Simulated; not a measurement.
# La4Ir12B8, a composed functional: a self-consistent calculation at fixed positions

Program: an electronic-structure code (development build), plane waves with its own PAW datasets. The cell is strained, with displaced atoms. It was generated, and needn't be a real material.

## Input

Lengths are in Å, energies in eV and positions fractional. Keys for the starting density, mixing and convergence are left out.

```yaml
crystal:
  lattice:
    - [5.577275, -0.012019, -6.283747]
    - [-2.787303, 4.8566, 0.010446]
    - [5.56313, 0.006936, 6.271165]
  atoms:
    - { symbol: La, position: [0.993899, 0.996572, 0.998591] }
    - { symbol: La, position: [0.495766, 0.001623, 0.499491] }
    - { symbol: La, position: [0.240524, 0.997977, 0.747524] }
    - { symbol: La, position: [0.741656, 0.999441, 0.247374] }
    - { symbol: Ir, position: [0.118633, 0.99235, 0.368075] }
    - { symbol: Ir, position: [0.611114, 0.986875, 0.874529] }
    - { symbol: Ir, position: [0.373235, 0.993732, 0.124609] }
    - { symbol: Ir, position: [0.876701, 0.011875, 0.632423] }
    - { symbol: Ir, position: [0.122541, 0.491194, 0.380866] }
    - { symbol: Ir, position: [0.623584, 0.489361, 0.878751] }
    - { symbol: Ir, position: [0.366291, 0.489141, 0.127829] }
    - { symbol: Ir, position: [0.872766, 0.477663, 0.619593] }
    - { symbol: Ir, position: [0.375909, 0.489117, 0.616647] }
    - { symbol: Ir, position: [0.120174, 0.489208, 0.873062] }
    - { symbol: Ir, position: [0.870368, 0.512638, 0.136082] }
    - { symbol: Ir, position: [0.636071, 0.509188, 0.373599] }
    - { symbol: B, position: [0.169757, 0.665696, 0.172033] }
    - { symbol: B, position: [0.66241, 0.665195, 0.663064] }
    - { symbol: B, position: [0.410916, 0.64364, 0.910017] }
    - { symbol: B, position: [0.911298, 0.66071, 0.418948] }
    - { symbol: B, position: [0.337205, 0.324403, 0.331079] }
    - { symbol: B, position: [0.079048, 0.328107, 0.582823] }
    - { symbol: B, position: [0.828304, 0.303073, 0.828563] }
    - { symbol: B, position: [0.583076, 0.327879, 0.07715] }
kpoints:
  mp_grid: { grid: [3, 4, 3], shift: [0.5, 0.0, 0.0] }
magnetization:
  spin_polarized: false
scf:
  occupations: { method: methfessel_paxton, width: 0.1634 }
  lower_state_search: "off"
hamiltonian:
  pseudopotentials: { kind: paw }
  xc: { exchange: { rpbe: 0.43, rpw86: 0.57 }, correlation: lyp }
basis:
  ecutwfc: 420
```

## Result

- Free energy: -170047.4664 eV per cell, -7085.3111 eV per atom (its zero depends on the PAW datasets)
- Energy extrapolated to zero smearing: -170047.4654 eV per cell
- Valence electrons: 272
- k-points at the start of the run: 19
- Spin: not polarised

Electrons near each atom are the smooth valence density's integral over a sphere (radii in Å: La 1.40, Ir 1.40, B 1.15). The spheres may overlap, only waves up to 11 Å⁻¹ are summed, and the values aren't ionic charges.

| Atom | Electrons |
|---|---|
| La 1 | 8.37 |
| La 2 | 8.38 |
| La 3 | 8.38 |
| La 4 | 8.40 |
| Ir 5 | 16.25 |
| Ir 6 | 16.25 |
| Ir 7 | 16.21 |
| Ir 8 | 16.35 |
| Ir 9 | 16.23 |
| Ir 10 | 16.25 |
| Ir 11 | 16.25 |
| Ir 12 | 16.26 |
| Ir 13 | 16.26 |
| Ir 14 | 16.26 |
| Ir 15 | 16.24 |
| Ir 16 | 16.27 |
| B 17 | 3.08 |
| B 18 | 3.01 |
| B 19 | 3.06 |
| B 20 | 3.18 |
| B 21 | 3.12 |
| B 22 | 3.19 |
| B 23 | 3.12 |
| B 24 | 3.16 |

Long-wave Fourier components of the smooth valence density, as its integral over the cell times exp(-iG·r), in electrons:

| h k l | d, Å | Re | Im |
|---|---|---|---|
| 1 0 0 | 7.658 | 0.89 | 0.48 |
| 0 0 1 | 7.654 | -1.28 | -1.42 |
| 1 0 -1 | 6.277 | -2.51 | -0.42 |
| 1 -1 0 | 5.121 | 0.00 | 0.38 |
| 0 1 -1 | 5.107 | -1.72 | 0.48 |
| 0 1 0 | 4.855 | -34.4 | -3.58 |
| 1 -1 1 | 4.834 | -35.1 | -2.45 |
| 1 0 1 | 4.830 | -34.8 | -1.26 |
| 1 -1 -1 | 3.846 | 5.09 | 0.06 |
| 2 0 -1 | 3.841 | -0.34 | -5.55 |
| 1 0 -2 | 3.839 | -1.89 | -1.48 |
| 2 -1 0 | 3.836 | 2.50 | -0.10 |
| 1 1 -1 | 3.835 | -1.57 | -0.50 |
| 2 0 0 | 3.829 | 0.38 | -0.13 |

This state isn't known to be the ground state.
